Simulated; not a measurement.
# CoMn, PBE with spin-orbit coupling: a self-consistent calculation at fixed positions

Program: an electronic-structure code (development build), plane waves with its own PAW datasets. The cell is a crystal's, with a point defect. It was generated, and needn't be a real material.

## Input

Lengths are in Å, energies in eV and positions fractional. Keys for the starting density, mixing and convergence are left out.

```yaml
crystal:
  lattice:
    - [2.959049, 0.032531, -0.030575]
    - [0.032531, 2.94256, 0.026511]
    - [-0.030575, 0.026511, 2.891964]
  atoms:
    - { symbol: Co, position: [0.530247, 0.479896, 0.518259], spin: 3, spin_axis: [0.99989, 0.01099, -0.01033] }
    - { symbol: Mn, position: [0.076429, 0.977084, 0.090955], spin: 4.5, spin_axis: [0.99989, 0.01099, -0.01033] }
kpoints:
  mp_grid: { grid: [6, 6, 6], shift: [0.5, 0.5, 0.0] }
magnetization:
  noncollinear: true
  spin_orbit: true
scf:
  occupations: { method: methfessel_paxton, width: 0.032 }
hamiltonian:
  pseudopotentials: { kind: paw_fr }
  xc: pbe
basis:
  ecutwfc: 420
```

## Result

- Free energy: -9025.1569 eV per cell, -4512.5785 eV per atom (its zero depends on the PAW datasets)
- Energy extrapolated to zero smearing: -9025.1569 eV per cell
- Valence electrons: 32
- k-points at the start of the run: 216
- Spin: spinor wavefunctions
- Total spin moment of the cell: about (2.5, -0.4, -3.2) μB

Electrons near each atom are the smooth valence density's integral over a sphere (radii in Å: Co 1.39, Mn 1.40). The spheres may overlap, only waves up to 11 Å⁻¹ are summed, and the values aren't ionic charges. The spin moments are the program's own, under a smooth weight round each atom that overlaps its neighbours', so an atom can show some of a neighbour's spin and they needn't add up to the total.

| Atom | Electrons | Spin moment (x, y, z), μB |
|---|---|---|
| Co 1 | 16.82 | 0.74, -0.11, -0.93 |
| Mn 2 | 14.66 | 1.70, -0.26, -2.14 |

Long-wave Fourier components of the smooth valence density, as its integral over the cell times exp(-iG·r), in electrons:

| h k l | d, Å | Re | Im |
|---|---|---|---|
| 1 0 0 | 2.958 | -3.15 | -2.42 |
| 0 1 0 | 2.942 | -2.22 | -0.09 |
| 0 0 1 | 2.891 | -3.75 | -4.11 |
| 1 1 0 | 2.110 | 17.4 | -3.23 |
| 1 0 -1 | 2.090 | 17.6 | -0.03 |
| 0 1 1 | 2.081 | 16.9 | -3.10 |
| 1 -1 0 | 2.063 | 15.5 | -7.52 |
| 1 0 1 | 2.046 | 13.0 | -9.52 |
| 0 1 -1 | 2.043 | 15.2 | 7.30 |
| 1 1 -1 | 1.706 | -2.10 | 1.04 |
| 1 1 1 | 1.703 | -4.20 | -3.46 |
| 1 -1 -1 | 1.702 | -1.78 | 1.30 |
| 1 -1 1 | 1.658 | -5.00 | -2.27 |
| 2 0 0 | 1.479 | 9.36 | -6.75 |

This state isn't known to be the ground state.
